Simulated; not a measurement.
# Br6Pr2Cl, a composed functional: a self-consistent calculation at fixed positions

Program: an electronic-structure code (development build), plane waves with its own PAW datasets. The cell is a crystal's, with a point defect. It was generated, and needn't be a real material.

## Input

Lengths are in Å, energies in eV and positions fractional. Keys for the starting density, mixing and convergence are left out.

```yaml
crystal:
  lattice:
    - [4.181305, 7.069363, -0.00415]
    - [-4.050892, 6.994069, 0.016695]
    - [-0.011616, 0.004036, 4.462409]
  atoms:
    - { symbol: Br, position: [0.336376, 0.043321, 0.289913] }
    - { symbol: Br, position: [0.93587, 0.406577, 0.743268] }
    - { symbol: Br, position: [0.575389, 0.327199, 0.213221] }
    - { symbol: Br, position: [0.696429, 0.906808, 0.751762] }
    - { symbol: Br, position: [0.056677, 0.591638, 0.280718] }
    - { symbol: Br, position: [0.349956, 0.696505, 0.686933] }
    - { symbol: Pr, position: [0.630332, 0.6934, 0.284526] }
    - { symbol: Pr, position: [0.342485, 0.324203, 0.795789] }
    - { symbol: Cl, position: [0.051177, 0.023653, 0.446574] }
kpoints:
  mp_grid: { grid: [3, 3, 4], shift: [0.5, 0.0, 0.0] }
magnetization:
  spin_polarized: false
scf:
  occupations: { method: fermi_dirac }
  lower_state_search: standard
hamiltonian:
  pseudopotentials: { kind: paw }
  xc: { exchange: r2scan, correlation: pbesol }
total_charge: 2
basis:
  ecutwfc: 500
```

## Result

- Free energy: -31821.1838 eV per cell, -3535.6871 eV per atom (its zero depends on the PAW datasets)
- Energy extrapolated to zero smearing: -31820.8513 eV per cell
- Valence electrons: 73
- k-points at the start of the run: 19
- Spin: not polarised

Electrons near each atom are the smooth valence density's integral over a sphere (radii in Å: Br 1.40, Pr 1.40, Cl 1.28). The spheres may overlap, only waves up to 11 Å⁻¹ are summed, and the values aren't ionic charges.

| Atom | Electrons |
|---|---|
| Br 1 | 6.07 |
| Br 2 | 5.96 |
| Br 3 | 6.09 |
| Br 4 | 6.03 |
| Br 5 | 5.97 |
| Br 6 | 6.01 |
| Pr 7 | 10.13 |
| Pr 8 | 10.11 |
| Cl 9 | 5.93 |

Long-wave Fourier components of the smooth valence density, as its integral over the cell times exp(-iG·r), in electrons:

| h k l | d, Å | Re | Im |
|---|---|---|---|
| 1 0 0 | 7.161 | -9.91 | -4.32 |
| 0 1 0 | 7.047 | -6.32 | 1.60 |
| 1 1 0 | 7.031 | -9.71 | -1.97 |
| 0 0 1 | 4.462 | -7.02 | -1.77 |
| 1 -1 0 | 4.115 | 8.47 | 0.62 |
| 2 1 0 | 4.106 | 6.57 | -4.98 |
| 1 2 0 | 4.041 | 11.6 | -4.91 |
| 1 0 -1 | 3.793 | -9.35 | -0.36 |
| 1 0 1 | 3.781 | 0.87 | 2.76 |
| 0 1 1 | 3.779 | 2.15 | -6.87 |
| 1 1 1 | 3.771 | -11.5 | 4.75 |
| 1 1 -1 | 3.764 | 4.56 | 7.83 |
| 0 1 -1 | 3.761 | -11.1 | -3.16 |
| 2 0 0 | 3.581 | 2.37 | -1.33 |

This state isn't known to be the ground state.
